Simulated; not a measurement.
# BiO, PBE: a self-consistent calculation at fixed positions

Program: an electronic-structure code (development build), plane waves with its own PAW datasets. The cell is a known structure type with other elements put in, then strained and with its atoms displaced. It was generated, and needn't be a real material.

## Input

Lengths are in Å, energies in eV and positions fractional. Keys for the starting density, mixing and convergence are left out.

```yaml
crystal:
  lattice:
    - [0.001526, 2.779775, 2.796371]
    - [2.79013, -0.008463, 2.80636]
    - [2.798729, 2.798363, -0.017062]
  atoms:
    - { symbol: Bi, position: [0.029645, 0.952994, 0.05004] }
    - { symbol: O, position: [0.602506, 0.480988, 0.537577] }
kpoints:
  mp_grid: { grid: [6, 6, 6], shift: [0.5, 0.0, 0.5] }
magnetization:
  spin_polarized: false
scf:
  occupations: { method: fermi_dirac }
  lower_state_search: "off"
hamiltonian:
  pseudopotentials: { kind: paw }
  xc: pbe
basis:
  ecutwfc: 420
```

## Result

- Free energy: -12962.3735 eV per cell, -6481.1868 eV per atom (its zero depends on the PAW datasets)
- Energy extrapolated to zero smearing: -12962.3615 eV per cell
- Valence electrons: 21
- k-points at the start of the run: 108
- Spin: not polarised

Electrons near each atom are the smooth valence density's integral over a sphere (radii in Å: Bi 1.40, O 0.95). The spheres may overlap, only waves up to 11 Å⁻¹ are summed, and the values aren't ionic charges.

| Atom | Electrons |
|---|---|
| Bi 1 | 12.48 |
| O 2 | 5.40 |

Long-wave Fourier components of the smooth valence density, as its integral over the cell times exp(-iG·r), in electrons:

| h k l | d, Å | Re | Im |
|---|---|---|---|
| 0 0 1 | 3.249 | 3.49 | -1.51 |
| 0 1 0 | 3.236 | 3.42 | 1.89 |
| 1 1 1 | 3.223 | 4.82 | 1.48 |
| 1 0 0 | 3.220 | 4.51 | 1.22 |
| 1 1 0 | 2.810 | 10.9 | -1.37 |
| 0 1 1 | 2.794 | 11.4 | -0.63 |
| 1 0 1 | 2.793 | 9.04 | -6.75 |
| 0 1 -1 | 1.991 | 6.33 | 3.53 |
| 1 0 -1 | 1.984 | 6.99 | -0.59 |
| 1 1 2 | 1.979 | 5.34 | -4.58 |
| 1 2 1 | 1.979 | 6.63 | -1.33 |
| 1 -1 0 | 1.972 | 5.90 | -3.98 |
| 2 1 1 | 1.971 | 4.46 | -4.46 |
| 1 1 -1 | 1.699 | 0.75 | 1.91 |

This state isn't known to be the ground state.
